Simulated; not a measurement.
# VZnSr2O6, a composed functional: a self-consistent calculation at fixed positions

Program: an electronic-structure code (development build), plane waves with its own PAW datasets. The cell is a known structure type with other elements put in, then strained and with its atoms displaced. It was generated, and needn't be a real material.

## Input

Lengths are in Å, energies in eV and positions fractional. Keys for the starting density, mixing and convergence are left out.

```yaml
crystal:
  lattice:
    - [-0.015025, 4.138211, 4.078438]
    - [3.963674, 0.006958, 4.056455]
    - [3.983427, 4.135981, -0.012795]
  atoms:
    - { symbol: V, position: [0.003939, 0.996056, 0.991701] }
    - { symbol: Zn, position: [0.503806, 0.487251, 0.506763] }
    - { symbol: Sr, position: [0.256702, 0.258908, 0.239786] }
    - { symbol: Sr, position: [0.755958, 0.75208, 0.749384] }
    - { symbol: O, position: [0.755085, 0.253297, 0.247567] }
    - { symbol: O, position: [0.25648, 0.747358, 0.250192] }
    - { symbol: O, position: [0.245799, 0.750191, 0.757039] }
    - { symbol: O, position: [0.742962, 0.248433, 0.756841] }
    - { symbol: O, position: [0.249094, 0.25166, 0.752757] }
    - { symbol: O, position: [0.754283, 0.75984, 0.243797] }
kpoints:
  mp_grid: { grid: [2, 2, 2], shift: [0, 0, 0] }
magnetization:
  spin_polarized: false
scf:
  occupations: { method: fermi_dirac }
hamiltonian:
  pseudopotentials: { kind: paw }
  xc:
    exchange: pbe
    correlation: pbe
    exx: { coeff: 0.374, omega: 0.237 }
basis:
  ecutwfc: 420
```

## Result

The hybrid ran on the mesh above. Its free energy and density were then corrected to a 4×4×4 mesh, by adding the change that a PBE run showed between the two meshes.

- Free energy: -16732.6108 eV per cell, -1673.2611 eV per atom (its zero depends on the PAW datasets)
- Valence electrons: 81
- k-points at the start of the run: 8
- Spin: not polarised

Electrons near each atom are the smooth valence density's integral over a sphere (radii in Å: V 1.40, Zn 1.40, Sr 1.40, O 0.95). The spheres may overlap, only waves up to 11 Å⁻¹ are summed, and the values aren't ionic charges.

| Atom | Electrons |
|---|---|
| V 1 | 12.48 |
| Zn 2 | 11.81 |
| Sr 3 | 7.94 |
| Sr 4 | 7.93 |
| O 5 | 5.62 |
| O 6 | 5.59 |
| O 7 | 5.66 |
| O 8 | 5.63 |
| O 9 | 5.64 |
| O 10 | 5.63 |

Long-wave Fourier components of the smooth valence density, as its integral over the cell times exp(-iG·r), in electrons:

| h k l | d, Å | Re | Im |
|---|---|---|---|
| 1 0 0 | 4.705 | 0.20 | -0.01 |
| 0 0 1 | 4.702 | 1.47 | 0.96 |
| 1 1 1 | 4.681 | -0.06 | 0.38 |
| 0 1 0 | 4.671 | 0.06 | -0.57 |
| 1 0 1 | 4.134 | 17.2 | -0.26 |
| 1 1 0 | 4.074 | 17.2 | 1.98 |
| 0 1 1 | 3.981 | 17.1 | 1.01 |
| 2 1 1 | 2.905 | 16.0 | -0.39 |
| 0 1 -1 | 2.898 | 15.9 | 0.33 |
| 1 1 2 | 2.869 | 15.8 | 0.95 |
| 1 -1 0 | 2.866 | 15.8 | -1.04 |
| 1 0 -1 | 2.860 | 15.7 | -0.80 |
| 1 2 1 | 2.835 | 15.6 | 1.76 |
| 2 0 1 | 2.483 | -0.08 | 0.69 |

This state isn't known to be the ground state.
